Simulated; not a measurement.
# Pr3Pd3Tl3, r2SCAN: a self-consistent calculation at fixed positions

Program: an electronic-structure code (development build), plane waves with its own PAW datasets. The cell is a known structure type with other elements put in, at an estimated volume. It was generated, and needn't be a real material.

## Input

Lengths are in Å, energies in eV and positions fractional. Keys for the starting density, mixing and convergence are left out.

```yaml
crystal:
  lattice:
    - [7.799051, 0.0, 0.0]
    - [-3.899525, 6.754178, 0.0]
    - [0.0, 0.0, 3.989175]
  atoms:
    - { symbol: Pr, position: [0.585, 0.0, 0.5] }
    - { symbol: Pr, position: [0.415, 0.415, 0.5] }
    - { symbol: Pr, position: [0.0, 0.585, 0.5] }
    - { symbol: Pd, position: [0.0, 0.0, 0.5] }
    - { symbol: Tl, position: [0.245, 0.0, 0.0] }
    - { symbol: Tl, position: [0.755, 0.755, 0.0] }
    - { symbol: Tl, position: [0.0, 0.245, 0.0] }
    - { symbol: Pd, position: [0.3333, 0.6667, 0.0] }
    - { symbol: Pd, position: [0.6667, 0.3333, 0.0] }
kpoints:
  mp_grid: { grid: [3, 3, 5], shift: [0.0, 0.0, 0.5] }
magnetization:
  spin_polarized: false
scf:
  occupations: { method: fermi_dirac, width: 0.0819 }
  lower_state_search: standard
hamiltonian:
  pseudopotentials: { kind: paw }
  xc: r2scan
basis:
  ecutwfc: 500
```

## Result

- Free energy: -76181.0212 eV per cell, -8464.5579 eV per atom (its zero depends on the PAW datasets)
- Energy extrapolated to zero smearing: -76180.6389 eV per cell
- Valence electrons: 132
- k-points at the start of the run: 23 (the crystal's symmetry wasn't imposed)
- Spin: not polarised

Electrons near each atom are the smooth valence density's integral over a sphere (radii in Å: Pr 1.40, Pd 1.40, Tl 1.40). The spheres may overlap, only waves up to 11 Å⁻¹ are summed, and the values aren't ionic charges.

| Atom | Electrons |
|---|---|
| Pr 1 | 10.38 |
| Pr 2 | 10.38 |
| Pr 3 | 10.38 |
| Pd 4 | 17.44 |
| Tl 5 | 11.46 |
| Tl 6 | 11.46 |
| Tl 7 | 11.46 |
| Pd 8 | 17.34 |
| Pd 9 | 17.34 |

Long-wave Fourier components of the smooth valence density, as its integral over the cell times exp(-iG·r), in electrons:

| h k l | d, Å | Re | Im |
|---|---|---|---|
| 0 1 0 | 6.754 | 4.30 | 0.00 |
| 1 0 0 | 6.754 | 4.30 | 0.00 |
| 1 -1 0 | 6.754 | 4.28 | 0.00 |
| 0 0 1 | 3.989 | 17.6 | 0.00 |
| 1 1 0 | 3.900 | 23.9 | -2.69 |
| 1 -2 0 | 3.900 | 23.9 | -2.69 |
| 2 -1 0 | 3.900 | 23.9 | 2.69 |
| 0 1 1 | 3.435 | -12.7 | 0.00 |
| 0 1 -1 | 3.435 | -12.7 | 0.00 |
| 1 0 1 | 3.435 | -12.7 | 0.00 |
| 1 0 -1 | 3.435 | -12.7 | 0.00 |
| 1 -1 1 | 3.435 | -12.7 | 0.00 |
| 1 -1 -1 | 3.435 | -12.7 | 0.00 |
| 0 2 0 | 3.377 | 4.91 | 0.00 |

This state isn't known to be the ground state.
